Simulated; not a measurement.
# Ta2C2Ge2Co2, PBEsol with spin-orbit coupling: a self-consistent calculation at fixed positions

Program: an electronic-structure code (development build), plane waves with its own PAW datasets. The cell is a known structure type with other elements put in, at an estimated volume. It was generated, and needn't be a real material.

## Input

Lengths are in Å, energies in eV and positions fractional. Keys for the starting density, mixing and convergence are left out.

```yaml
crystal:
  lattice:
    - [3.695348, 0.0, 0.0]
    - [0.0, 3.695348, 0.0]
    - [0.0, 0.0, 7.075127]
  atoms:
    - { symbol: Ta, position: [0.25, 0.25, 0.6709] }
    - { symbol: Ta, position: [0.75, 0.75, 0.3291] }
    - { symbol: C, position: [0.25, 0.75, 0.5] }
    - { symbol: C, position: [0.75, 0.25, 0.5] }
    - { symbol: Ge, position: [0.25, 0.25, 0.1643] }
    - { symbol: Ge, position: [0.75, 0.75, 0.8357] }
    - { symbol: Co, position: [0.75, 0.25, 0.0] }
    - { symbol: Co, position: [0.25, 0.75, 0.0] }
kpoints:
  mp_grid: { grid: [5, 5, 3], shift: [0.0, 0.0, 0.5] }
magnetization:
  noncollinear: true
  spin_orbit: true
scf:
  occupations: { method: gaussian, width: 0.1292 }
hamiltonian:
  pseudopotentials: { kind: paw_fr }
  xc: pbesol
basis:
  ecutwfc: 420
```

## Result

- Free energy: -38841.6881 eV per cell, -4855.2110 eV per atom (its zero depends on the PAW datasets)
- Energy extrapolated to zero smearing: -38841.6649 eV per cell
- Valence electrons: 96
- k-points at the start of the run: 12
- Spin: spinor wavefunctions, with every site's spin moment under 0.01 μB

Electrons near each atom are the smooth valence density's integral over a sphere (radii in Å: Ta 1.40, C 1.06, Ge 1.40, Co 1.39). The spheres may overlap, only waves up to 11 Å⁻¹ are summed, and the values aren't ionic charges.

| Atom | Electrons |
|---|---|
| Ta 1 | 11.32 |
| Ta 2 | 11.32 |
| C 3 | 3.83 |
| C 4 | 3.83 |
| Ge 5 | 13.88 |
| Ge 6 | 13.88 |
| Co 7 | 17.74 |
| Co 8 | 17.74 |

Long-wave Fourier components of the smooth valence density, as its integral over the cell times exp(-iG·r), in electrons:

| h k l | d, Å | Re | Im |
|---|---|---|---|
| 0 0 1 | 7.075 | 27.2 | 0.00 |
| 0 0 2 | 3.538 | 14.5 | 0.00 |
| 0 1 1 | 3.276 | -4.79 | 0.00 |
| 0 1 -1 | 3.276 | 4.79 | 0.00 |
| 1 0 1 | 3.276 | -4.79 | 0.00 |
| 1 0 -1 | 3.276 | 4.79 | 0.00 |
| 1 1 0 | 2.613 | -1.17 | 0.00 |
| 1 -1 0 | 2.613 | 1.17 | 0.00 |
| 0 1 2 | 2.555 | -24.4 | 0.00 |
| 0 1 -2 | 2.555 | 24.4 | 0.00 |
| 1 0 2 | 2.555 | -24.4 | 0.00 |
| 1 0 -2 | 2.555 | 24.4 | 0.00 |
| 1 1 1 | 2.451 | 14.7 | 0.00 |
| 1 1 -1 | 2.451 | 14.7 | 0.00 |

This state isn't known to be the ground state.
